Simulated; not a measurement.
# Yb2Ni2Al3Pb, a composed functional: a self-consistent calculation at fixed positions

Program: an electronic-structure code (development build), plane waves with its own PAW datasets. The cell is a crystal's, with a point defect. It was generated, and needn't be a real material.

## Input

Lengths are in Å, energies in eV and positions fractional. Keys for the starting density, mixing and convergence are left out.

```yaml
crystal:
  lattice:
    - [4.123468, -0.076354, -0.081259]
    - [2.155178, -5.048235, -0.02268]
    - [0.137249, 0.024773, -7.007196]
  atoms:
    - { symbol: Yb, position: [0.397512, 0.134161, 0.73415] }
    - { symbol: Yb, position: [0.534783, 0.875427, 0.271287] }
    - { symbol: Ni, position: [0.695901, 0.572972, 0.767341] }
    - { symbol: Ni, position: [0.280251, 0.444741, 0.259946] }
    - { symbol: Al, position: [0.139652, 0.694427, 0.941401] }
    - { symbol: Pb, position: [0.833895, 0.324888, 0.454163] }
    - { symbol: Al, position: [0.834742, 0.30199, 0.047625] }
    - { symbol: Al, position: [0.130731, 0.683946, 0.555681] }
kpoints:
  mp_grid: { grid: [5, 4, 3], shift: [0.5, 0.5, 0.5] }
magnetization:
  spin_polarized: false
scf:
  occupations: { method: fermi_dirac }
  lower_state_search: "off"
hamiltonian:
  pseudopotentials: { kind: paw }
  xc:
    exchange: { pbe: { weight: 1.0, kappa: 1.171, mu: 0.2312 } }
    correlation: pbesol
basis:
  ecutwfc: 420
```

## Result

- Free energy: -52956.1914 eV per cell, -6619.5239 eV per atom (its zero depends on the PAW datasets)
- Energy extrapolated to zero smearing: -52956.0511 eV per cell
- Valence electrons: 107
- k-points at the start of the run: 30
- Spin: not polarised

Electrons near each atom are the smooth valence density's integral over a sphere (radii in Å: Yb 1.40, Ni 1.38, Al 1.40, Pb 1.40). The spheres may overlap, only waves up to 11 Å⁻¹ are summed, and the values aren't ionic charges.

| Atom | Electrons |
|---|---|
| Yb 1 | 22.16 |
| Yb 2 | 22.13 |
| Ni 3 | 17.96 |
| Ni 4 | 17.95 |
| Al 5 | 2.19 |
| Pb 6 | 12.50 |
| Al 7 | 2.17 |
| Al 8 | 2.34 |

Long-wave Fourier components of the smooth valence density, as its integral over the cell times exp(-iG·r), in electrons:

| h k l | d, Å | Re | Im |
|---|---|---|---|
| 0 0 1 | 7.003 | -13.9 | -2.53 |
| 0 1 0 | 5.007 | -8.43 | -7.32 |
| 0 1 -1 | 4.089 | -11.7 | 6.89 |
| 0 1 1 | 4.058 | 12.1 | 8.83 |
| 1 1 0 | 3.860 | -31.4 | -13.1 |
| 1 0 0 | 3.760 | -34.0 | -0.47 |
| 0 0 2 | 3.502 | -54.2 | 10.5 |
| 1 1 1 | 3.430 | 12.9 | 1.54 |
| 1 0 1 | 3.368 | -11.1 | -3.41 |
| 1 1 -1 | 3.333 | -13.2 | 7.62 |
| 1 0 -1 | 3.260 | 10.3 | -3.31 |
| 0 1 -2 | 2.881 | 2.61 | -0.59 |
| 0 1 2 | 2.858 | -3.09 | -10.5 |
| 1 2 0 | 2.642 | -5.08 | -2.91 |

This state isn't known to be the ground state.
